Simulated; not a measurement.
# O4Na4Cu4, r2SCAN: a self-consistent calculation at fixed positions

Program: an electronic-structure code (development build), plane waves with its own PAW datasets. The cell is strained, with displaced atoms. It was generated, and needn't be a real material.

## Input

Lengths are in Å, energies in eV and positions fractional. Keys for the starting density, mixing and convergence are left out.

```yaml
crystal:
  lattice:
    - [-0.028007, -0.078708, 4.708718]
    - [4.437424, -4.409615, 2.402501]
    - [4.433622, 4.377806, -2.455688]
  atoms:
    - { symbol: O, position: [0.992288, 0.298919, 0.28487] }
    - { symbol: O, position: [0.286653, 0.707453, 0.290158] }
    - { symbol: O, position: [0.016437, 0.700994, 0.715076] }
    - { symbol: O, position: [0.704876, 0.293692, 0.706192] }
    - { symbol: Na, position: [0.173048, 0.327275, 0.666074] }
    - { symbol: Na, position: [0.509986, 0.320924, 0.330216] }
    - { symbol: Na, position: [0.823282, 0.675061, 0.320309] }
    - { symbol: Na, position: [0.50868, 0.666815, 0.673788] }
    - { symbol: Cu, position: [0.154068, 0.001099, 0.299708] }
    - { symbol: Cu, position: [0.151841, 0.698647, 0.00295] }
    - { symbol: Cu, position: [0.849208, 0.998321, 0.707501] }
    - { symbol: Cu, position: [0.850194, 0.297851, 0.997377] }
kpoints:
  mp_grid: { grid: [5, 3, 3], shift: [0.0, 0.0, 0.0] }
magnetization:
  spin_polarized: false
scf:
  occupations: { method: fermi_dirac }
  lower_state_search: "off"
hamiltonian:
  pseudopotentials: { kind: paw }
  xc: r2scan
basis:
  ecutwfc: 500
```

## Result

- Free energy: -34756.4479 eV per cell, -2896.3707 eV per atom (its zero depends on the PAW datasets)
- Energy extrapolated to zero smearing: -34756.4478 eV per cell
- Valence electrons: 136
- k-points at the start of the run: 23
- Spin: not polarised

Electrons near each atom are the smooth valence density's integral over a sphere (radii in Å: O 0.95, Na 1.40, Cu 1.40). The spheres may overlap, only waves up to 11 Å⁻¹ are summed, and the values aren't ionic charges.

| Atom | Electrons |
|---|---|
| O 1 | 5.73 |
| O 2 | 5.74 |
| O 3 | 5.73 |
| O 4 | 5.73 |
| Na 5 | 8.42 |
| Na 6 | 8.42 |
| Na 7 | 8.42 |
| Na 8 | 8.42 |
| Cu 9 | 19.09 |
| Cu 10 | 19.41 |
| Cu 11 | 19.09 |
| Cu 12 | 19.36 |

Long-wave Fourier components of the smooth valence density, as the integral over the cell of the density times exp(-iG·r), in electrons:

| h k l | d, Å | Re | Im |
|---|---|---|---|
| 0 1 0 | 6.237 | 2.81 | -0.28 |
| 0 0 1 | 6.190 | 4.42 | -0.06 |
| 0 1 1 | 4.435 | -11.3 | 0.51 |
| 0 1 -1 | 4.352 | -11.9 | 0.99 |
| 1 1 -1 | 4.200 | 39.3 | -0.09 |
| 1 0 -1 | 4.178 | 39.4 | 0.55 |
| 1 1 0 | 4.137 | 38.2 | 0.04 |
| 1 0 0 | 4.082 | 37.4 | 0.27 |
| 0 2 0 | 3.118 | -25.3 | -0.84 |
| 0 0 2 | 3.095 | -26.5 | 0.40 |
| 1 0 -2 | 3.061 | -5.82 | -1.55 |
| 1 1 -2 | 3.055 | -6.37 | -1.41 |
| 1 2 -1 | 3.050 | -6.20 | -0.30 |
| 1 2 0 | 3.039 | -7.86 | -0.27 |

This state isn't known to be the ground state.
